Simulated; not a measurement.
# Sn2Ba2Zn2, PBE0: a self-consistent calculation at fixed positions

Program: an electronic-structure code (development build), plane waves with its own PAW datasets. The cell is strained, with displaced atoms. It was generated, and needn't be a real material.

## Input

Lengths are in Å, energies in eV and positions fractional. Keys for the starting density, mixing and convergence are left out.

```yaml
crystal:
  lattice:
    - [2.424807, 4.072491, -0.009384]
    - [-2.44585, 4.08464, -0.019336]
    - [0.020848, -0.034734, 10.087157]
  atoms:
    - { symbol: Sn, position: [0.27313, 0.3777, 0.233192] }
    - { symbol: Sn, position: [0.756083, 0.602056, 0.716891] }
    - { symbol: Ba, position: [0.977669, 0.070417, 0.024646] }
    - { symbol: Ba, position: [0.978359, 0.011537, 0.470282] }
    - { symbol: Zn, position: [0.316292, 0.311796, 0.766718] }
    - { symbol: Zn, position: [0.677862, 0.62897, 0.242992] }
kpoints:
  mp_grid: { grid: [3, 3, 1], shift: [0, 0, 0] }
magnetization:
  spin_polarized: false
scf:
  occupations: { method: fermi_dirac }
hamiltonian:
  pseudopotentials: { kind: paw }
  xc: pbe0
basis:
  ecutwfc: 420
```

## Result

The hybrid ran on the mesh above. Its free energy and density were then corrected to a 4×4×2 mesh, by adding the change that a PBE run showed between the two meshes.

- Free energy: -30601.9311 eV per cell, -5100.3219 eV per atom (its zero depends on the PAW datasets)
- Valence electrons: 72
- k-points at the start of the run: 5
- Spin: not polarised

Electrons near each atom are the smooth valence density's integral over a sphere (radii in Å: Sn 1.40, Ba 1.40, Zn 1.40). The spheres may overlap, only waves up to 11 Å⁻¹ are summed, and the values aren't ionic charges.

| Atom | Electrons |
|---|---|
| Sn 1 | 12.42 |
| Sn 2 | 12.29 |
| Ba 3 | 7.36 |
| Ba 4 | 7.33 |
| Zn 5 | 11.16 |
| Zn 6 | 11.24 |

Long-wave Fourier components of the smooth valence density, as the integral over the cell of the density times exp(-iG·r), in electrons:

| h k l | d, Å | Re | Im |
|---|---|---|---|
| 0 0 1 | 10.087 | 0.43 | -3.23 |
| 0 0 2 | 5.043 | -29.9 | -5.33 |
| 0 1 0 | 4.191 | -16.0 | -5.73 |
| 1 0 0 | 4.173 | 1.39 | 1.39 |
| 1 1 0 | 4.079 | -12.3 | -2.95 |
| 0 1 -1 | 3.880 | -2.72 | -5.06 |
| 0 1 1 | 3.861 | 2.36 | -3.60 |
| 1 0 -1 | 3.856 | 1.29 | -4.10 |
| 1 0 1 | 3.856 | -2.88 | -3.12 |
| 1 1 -1 | 3.790 | 0.03 | 6.18 |
| 1 1 1 | 3.772 | -0.73 | -4.07 |
| 0 0 3 | 3.362 | -1.38 | -2.43 |
| 0 1 -2 | 3.235 | 25.9 | -3.34 |
| 1 0 -2 | 3.215 | 11.4 | 1.53 |

This state isn't known to be the ground state.
